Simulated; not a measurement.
# Nb4P4S4, r2SCAN: a self-consistent calculation at fixed positions

Program: an electronic-structure code (development build), plane waves with its own PAW datasets. The cell is a slab in vacuum. It was generated, and needn't be a real material.

## Input

Lengths are in Å, energies in eV and positions fractional. Keys for the starting density, mixing and convergence are left out.

```yaml
crystal:
  lattice:
    - [3.40134, 0.0, 0.0]
    - [-0.00069, -4.677585, 0.0]
    - [0.0, 0.0, 21.076813]
  atoms:
    - { symbol: Nb, position: [0.255048, 0.240456, 0.209625] }
    - { symbol: Nb, position: [0.748948, 0.749337, 0.488721] }
    - { symbol: Nb, position: [0.262328, 0.249296, 0.068547] }
    - { symbol: Nb, position: [0.757409, 0.749902, 0.348466] }
    - { symbol: P, position: [0.757403, 0.988688, 0.138277] }
    - { symbol: P, position: [0.256105, 0.472557, 0.418896] }
    - { symbol: P, position: [0.733965, 0.51311, 0.138351] }
    - { symbol: P, position: [0.239854, 0.014384, 0.415987] }
    - { symbol: S, position: [0.257752, 0.745836, 0.258758] }
    - { symbol: S, position: [0.734073, 0.242395, 0.537255] }
    - { symbol: S, position: [0.232148, 0.743552, 0.020629] }
    - { symbol: S, position: [0.763398, 0.24704, 0.298804] }
kpoints:
  mp_grid: { grid: [5, 4, 1], shift: [0.0, 0.5, 0.0] }
magnetization:
  spin_polarized: false
scf:
  occupations: { method: fermi_dirac, width: 0.021 }
  lower_state_search: "off"
hamiltonian:
  pseudopotentials: { kind: paw }
  xc: r2scan
basis:
  ecutwfc: 500
```

## Result

- Free energy: -24922.9154 eV per cell, -2076.9096 eV per atom (its zero depends on the PAW datasets)
- Energy extrapolated to zero smearing: -24922.9084 eV per cell
- Valence electrons: 96
- k-points at the start of the run: 10
- Spin: not polarised

Electrons near each atom are the smooth valence density's integral over a sphere (radii in Å: Nb 1.40, P 1.39, S 1.32). The spheres may overlap, only waves up to 11 Å⁻¹ are summed, and the values aren't ionic charges.

| Atom | Electrons |
|---|---|
| Nb 1 | 11.51 |
| Nb 2 | 11.29 |
| Nb 3 | 11.35 |
| Nb 4 | 11.52 |
| P 5 | 5.00 |
| P 6 | 4.97 |
| P 7 | 4.96 |
| P 8 | 5.03 |
| S 9 | 5.56 |
| S 10 | 5.23 |
| S 11 | 5.24 |
| S 12 | 5.56 |

Long-wave Fourier components of the smooth valence density, as its integral over the cell times exp(-iG·r), in electrons:

| h k l | d, Å | Re | Im |
|---|---|---|---|
| 0 0 1 | 21.077 | -9.51 | -52.2 |
| 0 0 2 | 10.538 | 8.77 | -3.21 |
| 0 0 3 | 7.026 | -6.34 | -11.1 |
| 0 0 4 | 5.269 | 8.01 | -7.45 |
| 0 1 0 | 4.678 | 0.62 | -0.34 |
| 0 1 1 | 4.566 | -3.20 | -16.0 |
| 0 1 -1 | 4.566 | 2.84 | -14.9 |
| 0 1 2 | 4.275 | -19.9 | 7.05 |
| 0 1 -2 | 4.275 | 18.9 | 7.54 |
| 0 0 5 | 4.215 | -5.83 | -4.68 |
| 0 1 3 | 3.894 | 3.86 | 7.79 |
| 0 1 -3 | 3.894 | -4.71 | 6.91 |
| 0 0 6 | 3.513 | 4.79 | -9.84 |
| 0 1 4 | 3.498 | -1.64 | 1.73 |

This state isn't known to be the ground state.
